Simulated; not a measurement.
# Tl2IDyO4, r2SCAN: a self-consistent calculation at fixed positions

Program: an electronic-structure code (development build), plane waves with its own PAW datasets. The cell is a known structure type with other elements put in, then strained and with its atoms displaced. It was generated, and needn't be a real material.

## Input

Lengths are in Å, energies in eV and positions fractional. Keys for the starting density, mixing and convergence are left out.

```yaml
crystal:
  lattice:
    - [3.841484, -0.02054, -0.000572]
    - [-0.02054, 3.871501, 0.014927]
    - [-0.0014, 0.036543, 9.540487]
  atoms:
    - { symbol: Tl, position: [0.492856, 0.539359, 0.746773] }
    - { symbol: Tl, position: [0.49644, 0.529364, 0.292693] }
    - { symbol: I, position: [0.945147, 0.925103, 0.510047] }
    - { symbol: Dy, position: [0.917316, 0.003147, 0.027745] }
    - { symbol: O, position: [0.534405, 0.980791, 0.85519] }
    - { symbol: O, position: [0.004592, 0.509885, 0.85274] }
    - { symbol: O, position: [0.416494, 0.948579, 0.141501] }
    - { symbol: O, position: [0.993597, 0.523796, 0.139186] }
kpoints:
  mp_grid: { grid: [5, 5, 2], shift: [0.5, 0.5, 0.5] }
magnetization:
  spin_polarized: false
scf:
  occupations: { method: gaussian, width: 0.0465 }
  lower_state_search: standard
hamiltonian:
  pseudopotentials: { kind: paw }
  xc: r2scan
basis:
  ecutwfc: 500
```

## Result

- Free energy: -43332.1190 eV per cell, -5416.5149 eV per atom (its zero depends on the PAW datasets)
- Energy extrapolated to zero smearing: -43332.1151 eV per cell
- Valence electrons: 87
- k-points at the start of the run: 25
- Spin: not polarised

Electrons near each atom are the smooth valence density's integral over a sphere (radii in Å: Tl 1.40, I 1.40, Dy 1.40, O 0.95). The spheres may overlap, only waves up to 11 Å⁻¹ are summed, and the values aren't ionic charges.

| Atom | Electrons |
|---|---|
| Tl 1 | 11.38 |
| Tl 2 | 11.20 |
| I 3 | 15.07 |
| Dy 4 | 17.93 |
| O 5 | 5.68 |
| O 6 | 5.61 |
| O 7 | 5.67 |
| O 8 | 5.64 |

Long-wave Fourier components of the smooth valence density, as its integral over the cell times exp(-iG·r), in electrons:

| h k l | d, Å | Re | Im |
|---|---|---|---|
| 0 0 1 | 9.540 | 13.8 | -1.57 |
| 0 0 2 | 4.770 | 5.39 | -2.70 |
| 0 1 0 | 3.871 | 8.48 | 12.2 |
| 1 0 0 | 3.841 | 7.78 | 9.34 |
| 0 1 1 | 3.597 | 5.89 | -5.77 |
| 0 1 -1 | 3.578 | 5.60 | -2.13 |
| 1 0 -1 | 3.564 | 5.33 | 4.07 |
| 1 0 1 | 3.563 | 2.58 | 0.14 |
| 0 0 3 | 3.180 | -10.3 | -7.79 |
| 0 1 2 | 3.017 | 34.6 | -7.43 |
| 0 1 -2 | 2.995 | 32.0 | 9.34 |
| 1 0 -2 | 2.992 | 32.4 | 18.6 |
| 1 0 2 | 2.991 | 32.0 | 1.16 |
| 1 -1 0 | 2.741 | 14.8 | 7.52 |

This state isn't known to be the ground state.
